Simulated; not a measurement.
# CsTa3O10Ca2, r2SCAN: a self-consistent calculation at fixed positions

Program: an electronic-structure code (development build), plane waves with its own PAW datasets. The cell is disordered. It was generated, and needn't be a real material.

## Input

Lengths are in Å, energies in eV and positions fractional. Keys for the starting density, mixing and convergence are left out.

```yaml
crystal:
  lattice:
    - [6.825403, 0.063877, 0.362859]
    - [-1.362024, 5.632017, -0.156068]
    - [0.01234, 0.504052, 6.040373]
  atoms:
    - { symbol: Cs, position: [0.893111, 0.886576, 0.523939] }
    - { symbol: Ta, position: [0.572195, 0.409734, 0.796248] }
    - { symbol: Ta, position: [0.628618, 0.258646, 0.261121] }
    - { symbol: Ta, position: [0.169829, 0.446379, 0.392216] }
    - { symbol: O, position: [0.238144, 0.159362, 0.689208] }
    - { symbol: O, position: [0.848885, 0.346822, 0.583404] }
    - { symbol: O, position: [0.557062, 0.048799, 0.648589] }
    - { symbol: O, position: [0.480097, 0.675468, 0.540742] }
    - { symbol: O, position: [0.254549, 0.990765, 0.267095] }
    - { symbol: O, position: [0.337339, 0.130749, 0.018894] }
    - { symbol: O, position: [0.852053, 0.033634, 0.968085] }
    - { symbol: O, position: [0.387572, 0.919686, 0.855236] }
    - { symbol: Ca, position: [0.063087, 0.742234, 0.019027] }
    - { symbol: Ca, position: [0.537751, 0.748846, 0.143459] }
    - { symbol: O, position: [0.411197, 0.925762, 0.452286] }
    - { symbol: O, position: [0.322716, 0.625278, 0.810694] }
kpoints:
  mp_grid: { grid: [3, 3, 3], shift: [0.5, 0.5, 0.0] }
magnetization:
  spin_polarized: false
scf:
  occupations: { method: gaussian, width: 0.0217 }
  lower_state_search: "off"
hamiltonian:
  pseudopotentials: { kind: paw }
  xc: r2scan
basis:
  ecutwfc: 500
```

## Result

- Free energy: -44816.8100 eV per cell, -2801.0506 eV per atom (its zero depends on the PAW datasets)
- Energy extrapolated to zero smearing: -44816.8079 eV per cell
- Valence electrons: 128
- k-points at the start of the run: 14
- Spin: not polarised

Electrons near each atom are the smooth valence density's integral over a sphere (radii in Å: Cs 1.40, Ta 1.40, O 0.95, Ca 1.40). The spheres may overlap, only waves up to 11 Å⁻¹ are summed, and the values aren't ionic charges.

| Atom | Electrons |
|---|---|
| Cs 1 | 6.79 |
| Ta 2 | 10.77 |
| Ta 3 | 10.76 |
| Ta 4 | 10.65 |
| O 5 | 5.42 |
| O 6 | 5.53 |
| O 7 | 5.54 |
| O 8 | 5.58 |
| O 9 | 5.55 |
| O 10 | 5.53 |
| O 11 | 5.44 |
| O 12 | 5.52 |
| Ca 13 | 8.54 |
| Ca 14 | 8.72 |
| O 15 | 5.55 |
| O 16 | 5.54 |

Long-wave Fourier components of the smooth valence density, as its integral over the cell times exp(-iG·r), in electrons:

| h k l | d, Å | Re | Im |
|---|---|---|---|
| 1 0 0 | 6.641 | -25.3 | -11.0 |
| 0 0 1 | 6.038 | -3.90 | 3.15 |
| 0 1 0 | 5.632 | 8.40 | -0.92 |
| 1 -1 0 | 4.887 | -11.7 | -4.37 |
| 1 0 1 | 4.631 | -1.34 | -5.98 |
| 1 0 -1 | 4.320 | 0.06 | 3.82 |
| 0 1 1 | 4.266 | 7.85 | 5.62 |
| 0 1 -1 | 3.986 | 4.10 | 8.85 |
| 1 1 0 | 3.877 | 6.30 | -2.84 |
| 1 -1 -1 | 3.813 | 4.35 | -16.5 |
| 1 -1 1 | 3.785 | 5.49 | -6.16 |
| 1 1 1 | 3.400 | 9.78 | 11.2 |
| 2 0 0 | 3.320 | 4.25 | 0.55 |
| 2 -1 0 | 3.201 | 5.31 | 1.27 |

This state isn't known to be the ground state.
